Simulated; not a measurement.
# Fe4B4Gd2, PBE: a self-consistent calculation at fixed positions

Program: an electronic-structure code (development build), plane waves with its own PAW datasets. The cell is strained, with displaced atoms. It was generated, and needn't be a real material.

## Input

Lengths are in Å, energies in eV and positions fractional. Keys for the starting density, mixing and convergence are left out.

```yaml
crystal:
  lattice:
    - [0.056801, 6.927302, -0.092144]
    - [3.441926, 0.0284, -0.028839]
    - [1.773692, 1.807578, -4.676915]
  atoms:
    - { symbol: Fe, position: [0.391143, 0.304834, 0.454119] }
    - { symbol: Fe, position: [0.885733, 0.223651, 0.525774] }
    - { symbol: Fe, position: [0.109748, 0.796929, 0.497201] }
    - { symbol: Fe, position: [0.61376, 0.718273, 0.465693] }
    - { symbol: B, position: [0.195196, 0.347685, 0.252399] }
    - { symbol: B, position: [0.68647, 0.379256, 0.280816] }
    - { symbol: B, position: [0.27574, 0.681737, 0.767902] }
    - { symbol: B, position: [0.825602, 0.658384, 0.730442] }
    - { symbol: Gd, position: [0.991809, 0.976851, 0.984202] }
    - { symbol: Gd, position: [0.516883, 0.00262, 0.975093] }
kpoints:
  mp_grid: { grid: [3, 6, 4], shift: [0.5, 0.5, 0.0] }
magnetization:
  spin_polarized: false
scf:
  occupations: { method: fermi_dirac }
  lower_state_search: "off"
hamiltonian:
  pseudopotentials: { kind: paw }
  xc: pbe
basis:
  ecutwfc: 420
```

## Result

- Free energy: -37196.5868 eV per cell, -3719.6587 eV per atom (its zero depends on the PAW datasets)
- Energy extrapolated to zero smearing: -37195.8048 eV per cell
- Valence electrons: 112
- k-points at the start of the run: 36
- Spin: not polarised

Electrons near each atom are the smooth valence density's integral over a sphere (radii in Å: Fe 1.40, B 1.15, Gd 1.40). The spheres may overlap, only waves up to 11 Å⁻¹ are summed, and the values aren't ionic charges.

| Atom | Electrons |
|---|---|
| Fe 1 | 16.71 |
| Fe 2 | 16.90 |
| Fe 3 | 16.98 |
| Fe 4 | 16.74 |
| B 5 | 3.16 |
| B 6 | 3.48 |
| B 7 | 2.85 |
| B 8 | 3.33 |
| Gd 9 | 16.23 |
| Gd 10 | 16.13 |

Long-wave Fourier components of the smooth valence density, as its integral over the cell times exp(-iG·r), in electrons:

| h k l | d, Å | Re | Im |
|---|---|---|---|
| 1 0 0 | 6.432 | 0.63 | 2.85 |
| 1 0 1 | 4.674 | -2.65 | 7.46 |
| 0 0 1 | 4.638 | -26.8 | -1.30 |
| 2 0 1 | 3.272 | 9.43 | 1.25 |
| 0 1 1 | 3.244 | 19.4 | 6.61 |
| 1 0 -1 | 3.235 | 1.77 | -5.32 |
| 2 0 0 | 3.216 | 25.3 | -1.60 |
| 0 1 0 | 3.209 | 17.8 | 1.96 |
| 1 1 1 | 3.072 | -7.87 | 6.85 |
| 1 -1 0 | 3.020 | 8.46 | -0.51 |
| 1 -1 -1 | 2.747 | -6.01 | 6.84 |
| 1 1 0 | 2.743 | 8.29 | 3.02 |
| 1 0 2 | 2.497 | 4.37 | -8.93 |
| 2 1 1 | 2.461 | -17.7 | 1.32 |

This state isn't known to be the ground state.
